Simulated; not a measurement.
# Pr2Fe2O2As2, PBE: a self-consistent calculation at fixed positions

Program: an electronic-structure code (development build), plane waves with its own PAW datasets. The cell is strained, with displaced atoms. It was generated, and needn't be a real material.

## Input

Lengths are in Å, energies in eV and positions fractional. Keys for the starting density, mixing and convergence are left out.

```yaml
crystal:
  lattice:
    - [4.076626, 0.000863, 0.007355]
    - [0.000863, 4.064384, -0.030403]
    - [0.015864, -0.065574, 8.707688]
  atoms:
    - { symbol: Pr, position: [0.287924, 0.268477, 0.127766] }
    - { symbol: Pr, position: [0.754075, 0.769074, 0.866909] }
    - { symbol: Fe, position: [0.722585, 0.229133, 0.514508] }
    - { symbol: Fe, position: [0.245004, 0.714185, 0.512696] }
    - { symbol: O, position: [0.754982, 0.252792, 0.029634] }
    - { symbol: O, position: [0.257531, 0.742544, 0.008321] }
    - { symbol: As, position: [0.168524, 0.240838, 0.62359] }
    - { symbol: As, position: [0.789251, 0.774256, 0.336593] }
kpoints:
  mp_grid: { grid: [5, 5, 2], shift: [0.5, 0.5, 0.0] }
magnetization:
  spin_polarized: true
scf:
  occupations: { method: methfessel_paxton, width: 0.0273 }
hamiltonian:
  pseudopotentials: { kind: paw }
  xc: pbe
total_charge: 2
basis:
  ecutwfc: 420
```

## Result

- Free energy: -33709.1405 eV per cell, -4213.6426 eV per atom (its zero depends on the PAW datasets)
- Energy extrapolated to zero smearing: -33709.1404 eV per cell
- Valence electrons: 98
- k-points at the start of the run: 26
- Spin: collinear
- Total spin moment of the cell: about 3.5 μB

Electrons near each atom are the smooth valence density's integral over a sphere (radii in Å: Pr 1.40, Fe 1.40, O 0.95, As 1.40). The spheres may overlap, only waves up to 11 Å⁻¹ are summed, and the values aren't ionic charges. The spin moments are the program's own, from other spheres that don't overlap.

| Atom | Electrons | Spin moment, μB |
|---|---|---|
| Pr 1 | 10.46 | 1.49 |
| Pr 2 | 10.23 | 1.83 |
| Fe 3 | 15.76 | 2.10 |
| Fe 4 | 15.62 | -2.19 |
| O 5 | 5.67 | -0.07 |
| O 6 | 5.65 | -0.06 |
| As 7 | 14.59 | 0.00 |
| As 8 | 13.91 | -0.01 |

Long-wave Fourier components of the smooth valence density, as its integral over the cell times exp(-iG·r), in electrons:

| h k l | d, Å | Re | Im |
|---|---|---|---|
| 0 0 1 | 8.707 | -20.6 | -0.75 |
| 0 0 2 | 4.354 | 30.2 | -8.59 |
| 1 0 0 | 4.077 | 5.15 | 1.19 |
| 0 1 0 | 4.064 | 0.95 | -0.34 |
| 0 1 -1 | 3.704 | -7.07 | 2.21 |
| 1 0 1 | 3.697 | 1.72 | 4.15 |
| 1 0 -1 | 3.687 | -11.3 | -1.29 |
| 0 1 1 | 3.662 | 6.07 | 2.55 |
| 0 1 -2 | 2.993 | 29.2 | -7.29 |
| 1 0 2 | 2.981 | -29.4 | -6.55 |
| 1 0 -2 | 2.970 | 24.0 | -4.47 |
| 0 1 2 | 2.949 | -32.9 | -2.73 |
| 0 0 3 | 2.902 | -5.10 | 8.81 |
| 1 1 0 | 2.879 | 2.77 | 7.06 |

This state isn't known to be the ground state. An open f shell has many self-consistent states, and a run often ends in a higher one.
